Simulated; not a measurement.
# Cs2O4H6, PBE: a self-consistent calculation at fixed positions

Program: an electronic-structure code (development build), plane waves with its own PAW datasets. The cell is strained, with displaced atoms. It was generated, and needn't be a real material.

## Input

Lengths are in Å, energies in eV and positions fractional. Keys for the starting density, mixing and convergence are left out.

```yaml
crystal:
  lattice:
    - [-0.028179, 4.419889, -0.006333]
    - [4.435334, -0.028179, 0.009343]
    - [2.187087, 2.207034, -7.90643]
  atoms:
    - { symbol: Cs, position: [0.872898, 0.123402, 0.749219] }
    - { symbol: Cs, position: [0.130671, 0.874844, 0.252433] }
    - { symbol: O, position: [0.703958, 0.44915, 0.092255] }
    - { symbol: O, position: [0.450142, 0.708349, 0.585118] }
    - { symbol: O, position: [0.288462, 0.539519, 0.911631] }
    - { symbol: O, position: [0.55081, 0.291778, 0.41016] }
    - { symbol: H, position: [0.632126, 0.377729, 0.249557] }
    - { symbol: H, position: [0.380553, 0.624444, 0.747199] }
    - { symbol: H, position: [0.497775, 0.510021, 0.9979] }
    - { symbol: H, position: [0.500855, 0.003773, 0.49504] }
    - { symbol: H, position: [0.00174, 0.49608, 0.001515] }
    - { symbol: H, position: [0.501316, 0.504239, 0.497683] }
kpoints:
  mp_grid: { grid: [4, 4, 3], shift: [0.0, 0.5, 0.0] }
magnetization:
  spin_polarized: false
scf:
  occupations: { method: gaussian, width: 0.0447 }
  lower_state_search: "off"
hamiltonian:
  pseudopotentials: { kind: paw }
  xc: pbe
basis:
  ecutwfc: 420
```

## Result

- Free energy: -13709.4557 eV per cell, -1142.4546 eV per atom (its zero depends on the PAW datasets)
- Energy extrapolated to zero smearing: -13709.4557 eV per cell
- Valence electrons: 48
- k-points at the start of the run: 24
- Spin: not polarised

Electrons near each atom are the smooth valence density's integral over a sphere (radii in Å: Cs 1.40, O 0.95, H 0.66). The spheres may overlap, only waves up to 11 Å⁻¹ are summed, and the values aren't ionic charges.

| Atom | Electrons |
|---|---|
| Cs 1 | 6.69 |
| Cs 2 | 6.70 |
| O 3 | 5.72 |
| O 4 | 5.72 |
| O 5 | 5.72 |
| O 6 | 5.73 |
| H 7 | 0.74 |
| H 8 | 0.68 |
| H 9 | 0.64 |
| H 10 | 0.67 |
| H 11 | 0.67 |
| H 12 | 0.66 |

Long-wave Fourier components of the smooth valence density, as its integral over the cell times exp(-iG·r), in electrons:

| h k l | d, Å | Re | Im |
|---|---|---|---|
| 0 0 1 | 7.908 | -0.27 | -0.32 |
| 0 1 0 | 4.275 | -8.21 | -0.30 |
| 0 1 1 | 4.266 | -8.59 | -0.27 |
| 1 0 1 | 4.260 | 8.56 | 0.25 |
| 1 0 0 | 4.253 | -8.35 | -0.08 |
| 0 0 2 | 3.954 | 1.29 | 0.15 |
| 0 1 -1 | 3.401 | -4.94 | -0.46 |
| 1 0 2 | 3.392 | -4.78 | -0.16 |
| 0 1 2 | 3.387 | -4.83 | 0.22 |
| 1 0 -1 | 3.382 | 4.70 | -0.40 |
| 1 -1 0 | 3.151 | -0.81 | 0.04 |
| 1 1 1 | 3.111 | -0.71 | -0.02 |
| 1 -1 1 | 2.932 | -15.9 | 0.28 |
| 1 -1 -1 | 2.922 | 16.4 | -0.16 |

This state isn't known to be the ground state.
